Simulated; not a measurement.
# Os4Th2, PBE: a self-consistent calculation at fixed positions

Program: an electronic-structure code (development build), plane waves with its own PAW datasets. The cell is strained, with displaced atoms. It was generated, and needn't be a real material.

## Input

Lengths are in Å, energies in eV and positions fractional. Keys for the starting density, mixing and convergence are left out.

```yaml
crystal:
  lattice:
    - [0.01381, 3.937652, 3.885468]
    - [3.929999, -0.027692, 3.92697]
    - [3.887208, 3.936363, 0.015099]
  atoms:
    - { symbol: Os, position: [0.617333, 0.599381, 0.624235] }
    - { symbol: Os, position: [0.129113, 0.633014, 0.601955] }
    - { symbol: Os, position: [0.612452, 0.654717, 0.108706] }
    - { symbol: Os, position: [0.636961, 0.097949, 0.639111] }
    - { symbol: Th, position: [0.021799, 0.98192, 0.005091] }
    - { symbol: Th, position: [0.228125, 0.266771, 0.252366] }
kpoints:
  mp_grid: { grid: [4, 4, 4], shift: [0.0, 0.5, 0.0] }
magnetization:
  spin_polarized: false
scf:
  occupations: { method: fermi_dirac }
  lower_state_search: "off"
hamiltonian:
  pseudopotentials: { kind: paw }
  xc: pbe
basis:
  ecutwfc: 420
```

## Result

- Free energy: -72006.6561 eV per cell, -12001.1093 eV per atom (its zero depends on the PAW datasets)
- Energy extrapolated to zero smearing: -72006.5653 eV per cell
- Valence electrons: 88
- k-points at the start of the run: 32
- Spin: not polarised

Electrons near each atom are the smooth valence density's integral over a sphere (radii in Å: Os 1.40, Th 1.40). The spheres may overlap, only waves up to 11 Å⁻¹ are summed, and the values aren't ionic charges.

| Atom | Electrons |
|---|---|
| Os 1 | 14.86 |
| Os 2 | 14.89 |
| Os 3 | 14.91 |
| Os 4 | 14.90 |
| Th 5 | 8.68 |
| Th 6 | 8.67 |

Long-wave Fourier components of the smooth valence density, as its integral over the cell times exp(-iG·r), in electrons:

| h k l | d, Å | Re | Im |
|---|---|---|---|
| 0 1 0 | 4.566 | -8.90 | 13.2 |
| 1 1 1 | 4.524 | -11.9 | -9.70 |
| 1 0 0 | 4.502 | -10.1 | 8.72 |
| 0 0 1 | 4.500 | -10.0 | 10.4 |
| 1 0 1 | 3.951 | -4.73 | -1.90 |
| 0 1 1 | 3.901 | 3.02 | 1.35 |
| 1 1 0 | 3.898 | 0.93 | -0.10 |
| 1 -1 0 | 2.786 | 6.02 | 3.09 |
| 0 1 -1 | 2.784 | 6.63 | 0.10 |
| 1 2 1 | 2.778 | 6.85 | -6.14 |
| 1 1 2 | 2.766 | 6.21 | -1.86 |
| 2 1 1 | 2.766 | 6.34 | -2.64 |
| 1 0 -1 | 2.738 | 6.09 | 2.23 |
| 1 -1 1 | 2.389 | 13.0 | -10.2 |

This state isn't known to be the ground state.
